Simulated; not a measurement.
# Ce2Cu4Si4, r2SCAN: a self-consistent calculation at fixed positions

Program: an electronic-structure code (development build), plane waves with its own PAW datasets. The cell is strained, with displaced atoms. It was generated, and needn't be a real material.

## Input

Lengths are in Å, energies in eV and positions fractional. Keys for the starting density, mixing and convergence are left out.

```yaml
crystal:
  lattice:
    - [-2.140911, 6.253532, 4.851987]
    - [4.033712, -0.136088, 0.06613]
    - [1.868735, 1.867819, -4.695946]
  atoms:
    - { symbol: Ce, position: [0.005357, 0.017201, 0.023523] }
    - { symbol: Ce, position: [0.508891, 0.015201, 0.490613] }
    - { symbol: Cu, position: [0.338957, 0.178043, 0.845663] }
    - { symbol: Cu, position: [0.881244, 0.242076, 0.353848] }
    - { symbol: Cu, position: [0.093102, 0.66305, 0.609629] }
    - { symbol: Cu, position: [0.623796, 0.746126, 0.135666] }
    - { symbol: Si, position: [0.168992, 0.377157, 0.451969] }
    - { symbol: Si, position: [0.701616, 0.326471, 0.935982] }
    - { symbol: Si, position: [0.320514, 0.632039, 0.062128] }
    - { symbol: Si, position: [0.816823, 0.598273, 0.580772] }
kpoints:
  mp_grid: { grid: [3, 5, 4], shift: [0.0, 0.5, 0.5] }
magnetization:
  spin_polarized: false
scf:
  occupations: { method: fermi_dirac, width: 0.1053 }
  lower_state_search: standard
hamiltonian:
  pseudopotentials: { kind: paw }
  xc: r2scan
basis:
  ecutwfc: 500
```

## Result

- Free energy: -42263.6411 eV per cell, -4226.3641 eV per atom (its zero depends on the PAW datasets)
- Energy extrapolated to zero smearing: -42263.4889 eV per cell
- Valence electrons: 116
- k-points at the start of the run: 30
- Spin: not polarised

Electrons near each atom are the smooth valence density's integral over a sphere (radii in Å: Ce 1.40, Cu 1.40, Si 1.40). The spheres may overlap, only waves up to 11 Å⁻¹ are summed, and the values aren't ionic charges.

| Atom | Electrons |
|---|---|
| Ce 1 | 9.40 |
| Ce 2 | 9.35 |
| Cu 3 | 19.08 |
| Cu 4 | 19.24 |
| Cu 5 | 19.35 |
| Cu 6 | 19.00 |
| Si 7 | 4.33 |
| Si 8 | 3.83 |
| Si 9 | 3.74 |
| Si 10 | 3.89 |

Long-wave Fourier components of the smooth valence density, as its integral over the cell times exp(-iG·r), in electrons:

| h k l | d, Å | Re | Im |
|---|---|---|---|
| 1 0 0 | 7.568 | 6.47 | 0.17 |
| 0 0 1 | 4.902 | -2.66 | -2.66 |
| 1 0 -1 | 4.763 | -51.7 | -0.87 |
| 2 0 0 | 3.784 | 8.46 | -1.38 |
| 0 1 0 | 3.755 | 6.70 | -2.55 |
| 1 0 1 | 3.675 | 11.1 | -0.12 |
| 1 -1 -1 | 3.662 | 3.27 | 1.88 |
| 1 -1 0 | 3.648 | -5.80 | 3.58 |
| 2 0 -1 | 3.504 | -7.47 | 4.74 |
| 0 1 1 | 3.423 | 12.4 | 0.30 |
| 2 -1 -1 | 3.182 | 1.26 | -3.67 |
| 1 1 0 | 3.137 | -13.7 | -4.95 |
| 2 -1 0 | 2.958 | -44.9 | 3.67 |
| 1 1 1 | 2.763 | -35.6 | -24.1 |

This state isn't known to be the ground state.
